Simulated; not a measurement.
# Ge2Lu2Au2, revPBE: a self-consistent calculation at fixed positions

Program: an electronic-structure code (development build), plane waves with its own PAW datasets. The cell is strained, with displaced atoms. It was generated, and needn't be a real material.

## Input

Lengths are in Å, energies in eV and positions fractional. Keys for the starting density, mixing and convergence are left out.

```yaml
crystal:
  lattice:
    - [4.386854, -0.000341, -0.002039]
    - [-2.193723, 3.796902, 0.001272]
    - [-0.003314, 0.000474, 7.119424]
  atoms:
    - { symbol: Ge, position: [0.253355, 0.687647, 0.288623] }
    - { symbol: Ge, position: [0.733519, 0.341164, 0.785287] }
    - { symbol: Lu, position: [0.01694, 0.055799, 0.026292] }
    - { symbol: Lu, position: [0.01678, 0.003789, 0.5011] }
    - { symbol: Au, position: [0.346063, 0.710457, 0.733757] }
    - { symbol: Au, position: [0.653001, 0.390538, 0.243758] }
kpoints:
  mp_grid: { grid: [5, 5, 3], shift: [0.0, 0.0, 0.5] }
magnetization:
  spin_polarized: false
scf:
  occupations: { method: cold, width: 0.0103 }
  lower_state_search: "off"
hamiltonian:
  pseudopotentials: { kind: paw }
  xc: revpbe
basis:
  ecutwfc: 420
```

## Result

- Free energy: -64402.0827 eV per cell, -10733.6805 eV per atom (its zero depends on the PAW datasets)
- Energy extrapolated to zero smearing: -64402.0827 eV per cell
- Valence electrons: 116
- k-points at the start of the run: 38
- Spin: not polarised

Electrons near each atom are the smooth valence density's integral over a sphere (radii in Å: Ge 1.40, Lu 1.40, Au 1.40). The spheres may overlap, only waves up to 11 Å⁻¹ are summed, and the values aren't ionic charges.

| Atom | Electrons |
|---|---|
| Ge 1 | 13.39 |
| Ge 2 | 13.28 |
| Lu 3 | 22.89 |
| Lu 4 | 22.96 |
| Au 5 | 18.08 |
| Au 6 | 18.13 |

Long-wave Fourier components of the smooth valence density, as the integral over the cell of the density times exp(-iG·r), in electrons:

| h k l | d, Å | Re | Im |
|---|---|---|---|
| 0 0 1 | 7.119 | -1.67 | -3.61 |
| 1 -1 0 | 3.799 | 9.20 | -2.80 |
| 1 0 0 | 3.798 | 21.2 | -4.22 |
| 0 1 0 | 3.797 | 13.2 | -1.50 |
| 0 0 2 | 3.560 | -8.72 | -0.58 |
| 1 -1 -1 | 3.353 | 12.0 | 10.8 |
| 1 0 -1 | 3.352 | -0.65 | 9.89 |
| 1 -1 1 | 3.350 | -10.8 | -6.89 |
| 0 1 1 | 3.350 | -5.52 | -9.17 |
| 1 0 1 | 3.350 | 0.65 | 2.68 |
| 0 1 -1 | 3.350 | 2.09 | -14.0 |
| 1 -1 -2 | 2.599 | 47.9 | 17.3 |
| 1 0 -2 | 2.598 | 43.8 | 0.68 |
| 0 1 2 | 2.597 | 46.1 | -16.7 |

This state isn't known to be the ground state.
